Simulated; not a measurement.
# NiO3Ca2, HSE06: a self-consistent calculation at fixed positions

Program: an electronic-structure code (development build), plane waves with its own PAW datasets. The cell is a known structure type with other elements put in, then strained and with its atoms displaced. It was generated, and needn't be a real material.

## Input

Lengths are in Å, energies in eV and positions fractional. Keys for the starting density, mixing and convergence are left out.

```yaml
crystal:
  lattice:
    - [2.393849, 2.259155, -0.014626]
    - [2.3685, -2.232273, -0.010137]
    - [1.567633, 0.019109, -10.714748]
  atoms:
    - { symbol: Ni, position: [0.776148, 0.749588, 0.493152], spin: 2.0 }
    - { symbol: O, position: [0.191312, 0.135878, 0.499396], spin: 0.0 }
    - { symbol: O, position: [0.89762, 0.816956, 0.312088], spin: 0.0 }
    - { symbol: Ca, position: [0.304144, 0.306011, 0.280907], spin: 0.0 }
    - { symbol: Ca, position: [0.245643, 0.152283, 0.720408], spin: 0.0 }
    - { symbol: O, position: [0.720466, 0.721102, 0.675883], spin: 0.0 }
kpoints:
  mp_grid: { grid: [6, 6, 2], shift: [0, 0, 0] }
magnetization:
  spin_polarized: true
scf:
  occupations: { method: fermi_dirac, width: 0.0176 }
hamiltonian:
  pseudopotentials: { kind: paw }
  xc: hse06
basis:
  ecutwfc: 420
```

## Result

- Free energy: -11178.8475 eV per cell, -1863.1412 eV per atom (its zero depends on the PAW datasets)
- Energy extrapolated to zero smearing: -11178.8469 eV per cell
- Valence electrons: 56
- k-points at the start of the run: 40
- Spin: collinear
- Total spin moment of the cell: about 2.0 μB

Electrons near each atom are the smooth valence density's integral over a sphere (radii in Å: Ni 1.38, O 0.95, Ca 1.40). The spheres may overlap, only waves up to 11 Å⁻¹ are summed, and the values aren't ionic charges. The spin moments are the program's own, from other spheres that don't overlap.

| Atom | Electrons | Spin moment, μB |
|---|---|---|
| Ni 1 | 17.65 | 1.60 |
| O 2 | 5.66 | 0.14 |
| O 3 | 5.76 | 0.01 |
| Ca 4 | 8.81 | 0.00 |
| Ca 5 | 8.66 | 0.00 |
| O 6 | 5.73 | 0.00 |

Long-wave Fourier components of the smooth valence density, as its integral over the cell times exp(-iG·r), in electrons:

| h k l | d, Å | Re | Im |
|---|---|---|---|
| 0 0 1 | 10.706 | -32.1 | -0.95 |
| 0 0 2 | 5.353 | -0.62 | 0.97 |
| 0 0 3 | 3.569 | -2.55 | -0.90 |
| 1 0 0 | 3.268 | 5.19 | 5.26 |
| 0 1 0 | 3.232 | 5.62 | 8.96 |
| 1 0 1 | 3.222 | -5.38 | -12.6 |
| 0 1 1 | 3.185 | -3.99 | -9.23 |
| 1 0 -1 | 3.037 | -3.91 | -7.60 |
| 0 1 -1 | 3.011 | -3.31 | -14.2 |
| 1 0 2 | 2.930 | 3.81 | 16.8 |
| 0 1 2 | 2.900 | 0.78 | 13.2 |
| 0 0 4 | 2.677 | 23.3 | 1.96 |
| 1 0 -2 | 2.667 | 2.63 | 11.0 |
| 0 1 -2 | 2.651 | 0.99 | 12.4 |

This state isn't known to be the ground state.
